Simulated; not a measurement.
# Zr2, r2SCAN: a self-consistent calculation at fixed positions

Program: an electronic-structure code (development build), plane waves with its own PAW datasets. The cell is a known structure type with other elements put in, then strained and with its atoms displaced. It was generated, and needn't be a real material.

## Input

Lengths are in Å, energies in eV and positions fractional. Keys for the starting density, mixing and convergence are left out.

```yaml
crystal:
  lattice:
    - [2.968298, -0.037817, -0.000211]
    - [-1.5169, 2.64987, 0.052641]
    - [-0.001528, 0.439767, 22.423188]
  atoms:
    - { symbol: Zr, position: [0.395513, 0.788073, 0.243002] }
    - { symbol: Zr, position: [0.709797, 0.307715, 0.758435] }
kpoints:
  mp_grid: { grid: [7, 7, 1], shift: [0.5, 0.5, 0.0] }
magnetization:
  spin_polarized: false
scf:
  occupations: { method: fermi_dirac }
  lower_state_search: "off"
hamiltonian:
  pseudopotentials: { kind: paw }
  xc: r2scan
basis:
  ecutwfc: 500
```

## Result

- Free energy: -8386.1987 eV per cell, -4193.0994 eV per atom (its zero depends on the PAW datasets)
- Energy extrapolated to zero smearing: -8386.1287 eV per cell
- Valence electrons: 24
- k-points at the start of the run: 25
- Spin: not polarised

Electrons near each atom are the smooth valence density's integral over a sphere (radii in Å: Zr 1.40). The spheres may overlap, only waves up to 11 Å⁻¹ are summed, and the values aren't ionic charges.

| Atom | Electrons |
|---|---|
| Zr 1 | 10.08 |
| Zr 2 | 10.08 |

Long-wave Fourier components of the smooth valence density, as its integral over the cell times exp(-iG·r), in electrons:

| h k l | d, Å | Re | Im |
|---|---|---|---|
| 0 0 1 | 22.410 | 1.15 | -0.01 |
| 0 0 2 | 11.205 | -22.5 | 0.20 |
| 0 0 3 | 7.470 | -3.04 | 0.04 |
| 0 0 4 | 5.603 | 18.7 | -0.34 |
| 0 0 5 | 4.482 | 4.10 | -0.09 |
| 0 0 6 | 3.735 | -14.4 | 0.39 |
| 0 0 7 | 3.201 | -4.37 | 0.14 |
| 0 0 8 | 2.801 | 10.5 | -0.38 |
| 0 1 0 | 2.629 | -0.56 | 0.17 |
| 0 1 1 | 2.623 | 9.04 | -2.85 |
| 1 -1 0 | 2.613 | -7.49 | 0.22 |
| 1 -1 -1 | 2.601 | -5.97 | 0.15 |
| 0 1 -1 | 2.599 | -9.05 | 2.76 |
| 1 -1 1 | 2.589 | 5.23 | -0.18 |

This state isn't known to be the ground state.
